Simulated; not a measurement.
# CuPdF6, r2SCAN +U with spin-orbit coupling: a self-consistent calculation at fixed positions

Program: an electronic-structure code (development build), plane waves with its own PAW datasets. The cell is a known structure type with other elements put in, at an estimated volume. It was generated, and needn't be a real material.

## Input

Lengths are in Å, energies in eV and positions fractional. Keys for the starting density, mixing and convergence are left out.

```yaml
crystal:
  lattice:
    - [5.016848, 0.0, 0.0]
    - [-2.508424, 4.344722, 0.0]
    - [0.0, -2.896478, 4.751965]
  atoms:
    - { symbol: Cu, position: [0.0, 0.0, 0.0], spin: 1, spin_axis: [0.0, -0.52047, 0.85388] }
    - { symbol: Pd, position: [0.5, 0.0, 0.5], spin: 1, spin_axis: [0.0, -0.52047, 0.85388] }
    - { symbol: F, position: [0.2743, 0.1651, 0.7361] }
    - { symbol: F, position: [0.571, 0.8453, 0.7361] }
    - { symbol: F, position: [0.8908, 0.4618, 0.7361] }
    - { symbol: F, position: [0.7257, 0.8349, 0.2639] }
    - { symbol: F, position: [0.429, 0.1547, 0.2639] }
    - { symbol: F, position: [0.1092, 0.5382, 0.2639] }
kpoints:
  mp_grid: { grid: [4, 5, 4], shift: [0.0, 0.0, 0.5] }
magnetization:
  noncollinear: true
  spin_orbit: true
scf:
  occupations: { method: fermi_dirac }
hamiltonian:
  pseudopotentials: { kind: paw_fr }
  xc: r2scan
  hubbard:
    projectors: all-electron-ortho-atomic
    sites: [{ species: Cu, l: d, u_eff: 5.98 }]
basis:
  ecutwfc: 500
```

## Result

- Free energy: -18460.4119 eV per cell, -2307.5515 eV per atom (its zero depends on the PAW datasets)
- Energy extrapolated to zero smearing: -18460.4119 eV per cell
- Valence electrons: 79
- k-points at the start of the run: 40
- Spin: spinor wavefunctions
- Total spin moment of the cell: about (0.0, -0.5, 0.8) μB

Electrons near each atom are the smooth valence density's integral over a sphere (radii in Å: Cu 1.40, Pd 1.40, F 0.96). The spheres may overlap, only waves up to 11 Å⁻¹ are summed, and the values aren't ionic charges. The spin moments are the program's own, under a smooth weight round each atom that overlaps its neighbours', so an atom can show some of a neighbour's spin and they needn't add up to the total.

| Atom | Electrons | Spin moment (x, y, z), μB |
|---|---|---|
| Cu 1 | 17.81 | 0.00, -0.46, 0.75 |
| Pd 2 | 18.08 | 0.00, -0.01, 0.01 |
| F 3 | 6.71 | 0.00, -0.01, 0.01 |
| F 4 | 6.71 | 0.00, -0.01, 0.01 |
| F 5 | 6.70 | 0.00, -0.03, 0.04 |
| F 6 | 6.71 | 0.00, -0.01, 0.01 |
| F 7 | 6.71 | 0.00, -0.01, 0.01 |
| F 8 | 6.70 | 0.00, -0.03, 0.04 |

Eigenvalues of the Hubbard occupation matrices (spin and orbital together):

- Cu 1 3d: 0.11 0.99 0.99 0.99 0.99 0.99 0.99 0.99 0.99 1.00

Long-wave Fourier components of the smooth valence density, as the integral over the cell of the density times exp(-iG·r), in electrons:

| h k l | d, Å | Re | Im |
|---|---|---|---|
| 0 0 1 | 4.752 | -1.37 | 0.00 |
| 0 1 -1 | 4.156 | -1.22 | 0.00 |
| 1 0 0 | 4.156 | -1.26 | 0.00 |
| 1 -1 0 | 4.156 | -1.20 | 0.00 |
| 0 1 0 | 3.710 | 29.5 | 0.00 |
| 1 0 -1 | 3.710 | 29.4 | 0.00 |
| 1 -1 1 | 3.710 | 29.4 | 0.00 |
| 1 0 1 | 2.756 | 23.7 | 0.00 |
| 1 -1 -1 | 2.756 | 23.7 | 0.00 |
| 0 1 -2 | 2.756 | 23.6 | 0.00 |
| 1 1 -1 | 2.508 | 8.63 | 0.00 |
| 1 -2 1 | 2.508 | 8.67 | 0.00 |
| 2 -1 0 | 2.508 | 8.59 | 0.00 |
| 0 1 1 | 2.384 | 6.13 | 0.00 |

This state isn't known to be the ground state.
